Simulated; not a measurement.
# Mo2Te2Co2O, PBE +U: a self-consistent calculation at fixed positions

Program: an electronic-structure code (development build), plane waves with its own PAW datasets. The cell is a crystal's, with a point defect. It was generated, and needn't be a real material.

## Input

Lengths are in Å, energies in eV and positions fractional. Keys for the starting density, mixing and convergence are left out.

```yaml
crystal:
  lattice:
    - [5.539402, -0.087319, -0.02849]
    - [-0.084135, 5.223474, -0.016365]
    - [-0.048052, -0.028646, 9.186708]
  atoms:
    - { symbol: Mo, position: [0.999537, 0.984989, 0.549925], spin: 2.0 }
    - { symbol: Mo, position: [0.514896, 0.518466, 0.450422], spin: 2.0 }
    - { symbol: Te, position: [0.965327, 0.98444, 0.007498] }
    - { symbol: Te, position: [0.52578, 0.539668, 0.977524] }
    - { symbol: Co, position: [0.049088, 0.50395, 0.261238], spin: 3.0 }
    - { symbol: Co, position: [0.496947, 0.026217, 0.739964], spin: 3.0 }
    - { symbol: O, position: [0.006937, 0.570151, 0.792257] }
kpoints:
  mp_grid: { grid: [3, 4, 2], shift: [0.5, 0.0, 0.0] }
magnetization:
  spin_polarized: true
scf:
  occupations: { method: fermi_dirac, width: 0.0118 }
hamiltonian:
  pseudopotentials: { kind: paw }
  xc: pbe
  hubbard:
    projectors: all-electron-ortho-atomic
    sites:
      - { species: Co, l: d, u_eff: 5.53 }
      - { species: Mo, l: d, u_eff: 2.27 }
basis:
  ecutwfc: 420
```

## Result

- Free energy: -34669.2016 eV per cell, -4952.7431 eV per atom (its zero depends on the PAW datasets)
- Energy extrapolated to zero smearing: -34669.2005 eV per cell
- Valence electrons: 100
- k-points at the start of the run: 14
- Spin: collinear
- Total spin moment of the cell: about -1.7 μB

Electrons near each atom are the smooth valence density's integral over a sphere (radii in Å: Mo 1.40, Te 1.40, Co 1.39, O 0.95). The spheres may overlap, only waves up to 11 Å⁻¹ are summed, and the values aren't ionic charges. The spin moments are the program's own, from other spheres that don't overlap.

| Atom | Electrons | Spin moment, μB |
|---|---|---|
| Mo 1 | 12.07 | 3.92 |
| Mo 2 | 12.12 | -3.95 |
| Te 3 | 13.76 | -0.16 |
| Te 4 | 13.76 | -0.14 |
| Co 5 | 15.79 | -2.10 |
| Co 6 | 15.77 | 2.10 |
| O 7 | 5.19 | -1.18 |

Long-wave Fourier components of the smooth valence density, as its integral over the cell times exp(-iG·r), in electrons:

| h k l | d, Å | Re | Im |
|---|---|---|---|
| 0 0 1 | 9.186 | 4.39 | 7.11 |
| 1 0 0 | 5.537 | 4.75 | 0.92 |
| 0 1 0 | 5.221 | -4.87 | 7.10 |
| 1 0 -1 | 4.764 | 5.14 | 23.4 |
| 1 0 1 | 4.720 | -2.56 | -15.4 |
| 0 0 2 | 4.593 | 7.43 | 5.15 |
| 0 1 -1 | 4.552 | -0.96 | -25.6 |
| 0 1 1 | 4.527 | -0.42 | 31.2 |
| 1 -1 0 | 3.861 | 9.46 | 1.12 |
| 1 1 0 | 3.740 | 7.80 | 6.82 |
| 1 -1 -1 | 3.562 | -3.62 | 5.84 |
| 1 -1 1 | 3.556 | 12.9 | -1.48 |
| 1 0 -2 | 3.554 | -3.22 | 17.4 |
| 1 0 2 | 3.517 | -3.31 | 0.91 |

This state isn't known to be the ground state.
